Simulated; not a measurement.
# Os3Tb3Ga8Ho, LDA: a self-consistent calculation at fixed positions

Program: an electronic-structure code (development build), plane waves with its own PAW datasets. The cell is a crystal's, with a point defect. It was generated, and needn't be a real material.

## Input

Lengths are in Å, energies in eV and positions fractional. Keys for the starting density, mixing and convergence are left out.

```yaml
crystal:
  lattice:
    - [6.745084, -0.045353, -0.037723]
    - [-0.045353, 6.519758, -0.036283]
    - [-0.037723, -0.036283, 6.53276]
  atoms:
    - { symbol: Os, position: [0.995226, 0.500121, 0.510829] }
    - { symbol: Os, position: [0.502716, 0.007689, 0.497929] }
    - { symbol: Os, position: [0.522611, 0.495514, 0.988188] }
    - { symbol: Tb, position: [0.499983, 0.994652, 0.013847] }
    - { symbol: Tb, position: [0.000265, 0.501221, 0.996857] }
    - { symbol: Tb, position: [0.009329, 0.99502, 0.506151] }
    - { symbol: Ga, position: [0.994254, 0.999378, 0.001424] }
    - { symbol: Ga, position: [0.286043, 0.296888, 0.299494] }
    - { symbol: Ga, position: [0.717167, 0.289322, 0.283311] }
    - { symbol: Ga, position: [0.706261, 0.704152, 0.286205] }
    - { symbol: Ga, position: [0.296665, 0.695512, 0.293785] }
    - { symbol: Ho, position: [0.286491, 0.724472, 0.70794] }
    - { symbol: Ga, position: [0.705472, 0.711463, 0.701158] }
    - { symbol: Ga, position: [0.697881, 0.266473, 0.711587] }
    - { symbol: Ga, position: [0.292789, 0.271309, 0.720719] }
kpoints:
  mp_grid: { grid: [3, 3, 3], shift: [0.0, 0.5, 0.5] }
magnetization:
  spin_polarized: false
scf:
  occupations: { method: fermi_dirac }
  lower_state_search: "off"
hamiltonian:
  pseudopotentials: { kind: paw }
  xc: lda
basis:
  ecutwfc: 420
```

## Result

- Free energy: -103301.6986 eV per cell, -6886.7799 eV per atom (its zero depends on the PAW datasets)
- Energy extrapolated to zero smearing: -103300.2175 eV per cell
- Valence electrons: 230
- k-points at the start of the run: 14
- Spin: not polarised

Electrons near each atom are the smooth valence density's integral over a sphere (radii in Å: Os 1.40, Tb 1.40, Ga 1.40, Ho 1.40). The spheres may overlap, only waves up to 11 Å⁻¹ are summed, and the values aren't ionic charges.

| Atom | Electrons |
|---|---|
| Os 1 | 14.70 |
| Os 2 | 14.85 |
| Os 3 | 14.79 |
| Tb 4 | 16.95 |
| Tb 5 | 16.96 |
| Tb 6 | 16.98 |
| Ga 7 | 11.84 |
| Ga 8 | 12.11 |
| Ga 9 | 12.13 |
| Ga 10 | 12.18 |
| Ga 11 | 12.19 |
| Ho 12 | 19.41 |
| Ga 13 | 12.19 |
| Ga 14 | 12.22 |
| Ga 15 | 12.19 |

Long-wave Fourier components of the smooth valence density, as its integral over the cell times exp(-iG·r), in electrons:

| h k l | d, Å | Re | Im |
|---|---|---|---|
| 1 0 0 | 6.744 | -11.7 | -4.98 |
| 0 0 1 | 6.532 | -11.0 | 8.05 |
| 0 1 0 | 6.519 | -7.87 | 6.43 |
| 1 -1 0 | 4.720 | -17.8 | -0.32 |
| 1 0 -1 | 4.719 | -17.2 | 4.92 |
| 1 0 1 | 4.665 | -3.68 | 4.33 |
| 1 1 0 | 4.655 | -5.50 | -1.54 |
| 0 1 -1 | 4.640 | -6.15 | -3.80 |
| 0 1 1 | 4.589 | -16.6 | -0.95 |
| 1 -1 1 | 3.826 | 4.23 | -5.08 |
| 1 -1 -1 | 3.825 | 1.04 | 3.97 |
| 1 1 -1 | 3.820 | 1.01 | -6.79 |
| 1 1 1 | 3.763 | -0.06 | 4.60 |
| 2 0 0 | 3.372 | 6.48 | -2.32 |

This state isn't known to be the ground state.
